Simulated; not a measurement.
# Sr2SbTaO6, a composed functional: a self-consistent calculation at fixed positions

Program: an electronic-structure code (development build), plane waves with its own PAW datasets. The cell is a known structure type with other elements put in, then strained and with its atoms displaced. It was generated, and needn't be a real material.

## Input

Lengths are in Å, energies in eV and positions fractional. Keys for the starting density, mixing and convergence are left out.

```yaml
crystal:
  lattice:
    - [0.076728, 5.575227, -0.085381]
    - [5.79017, 0.076728, -0.052231]
    - [2.971441, 2.888082, -4.263497]
  atoms:
    - { symbol: Sr, position: [0.236118, 0.773275, 0.46852] }
    - { symbol: Sr, position: [0.741361, 0.25334, 0.530751] }
    - { symbol: Sb, position: [0.041288, 0.981207, 0.966412] }
    - { symbol: Ta, position: [0.476997, 0.495155, 0.012096] }
    - { symbol: O, position: [0.767246, 0.786642, 0.472233] }
    - { symbol: O, position: [0.244901, 0.193312, 0.524645] }
    - { symbol: O, position: [0.250751, 0.268166, 0.990281] }
    - { symbol: O, position: [0.315808, 0.827476, 0.882029] }
    - { symbol: O, position: [0.784791, 0.77901, 0.941594] }
    - { symbol: O, position: [0.804555, 0.242906, 0.966127] }
kpoints:
  mp_grid: { grid: [4, 4, 4], shift: [0.5, 0.0, 0.5] }
magnetization:
  spin_polarized: false
scf:
  occupations: { method: fermi_dirac, width: 0.014 }
  lower_state_search: "off"
hamiltonian:
  pseudopotentials: { kind: paw }
  xc: { exchange: r2scan, correlation: pbe }
basis:
  ecutwfc: 500
```

## Result

- Free energy: -26967.9801 eV per cell, -2696.7980 eV per atom (its zero depends on the PAW datasets)
- Energy extrapolated to zero smearing: -26967.9785 eV per cell
- Valence electrons: 84
- k-points at the start of the run: 32
- Spin: not polarised

Electrons near each atom are the smooth valence density's integral over a sphere (radii in Å: Sr 1.40, Sb 1.40, Ta 1.40, O 0.95). The spheres may overlap, only waves up to 11 Å⁻¹ are summed, and the values aren't ionic charges.

| Atom | Electrons |
|---|---|
| Sr 1 | 8.02 |
| Sr 2 | 8.04 |
| Sb 3 | 14.47 |
| Ta 4 | 11.41 |
| O 5 | 5.69 |
| O 6 | 5.88 |
| O 7 | 5.79 |
| O 8 | 6.00 |
| O 9 | 5.81 |
| O 10 | 5.75 |

Long-wave Fourier components of the smooth valence density, as its integral over the cell times exp(-iG·r), in electrons:

| h k l | d, Å | Re | Im |
|---|---|---|---|
| 0 1 1 | 4.803 | 0.60 | 3.74 |
| 0 1 0 | 4.725 | 9.16 | 0.48 |
| 1 0 1 | 4.706 | 2.08 | -1.22 |
| 1 0 0 | 4.578 | 3.65 | -4.11 |
| 0 0 1 | 4.193 | 15.6 | 8.35 |
| 1 1 1 | 4.069 | 17.4 | 1.31 |
| 1 -1 0 | 3.962 | 16.5 | -3.76 |
| 1 1 2 | 2.971 | 13.8 | 3.57 |
| 0 2 1 | 2.894 | 13.2 | 3.65 |
| 1 -1 1 | 2.893 | 16.1 | 0.64 |
| 1 1 0 | 2.871 | 13.4 | -2.84 |
| 1 -1 -1 | 2.866 | 14.0 | 2.57 |
| 2 0 1 | 2.786 | 13.6 | 1.90 |
| 0 1 2 | 2.534 | -4.85 | 2.70 |

This state isn't known to be the ground state.
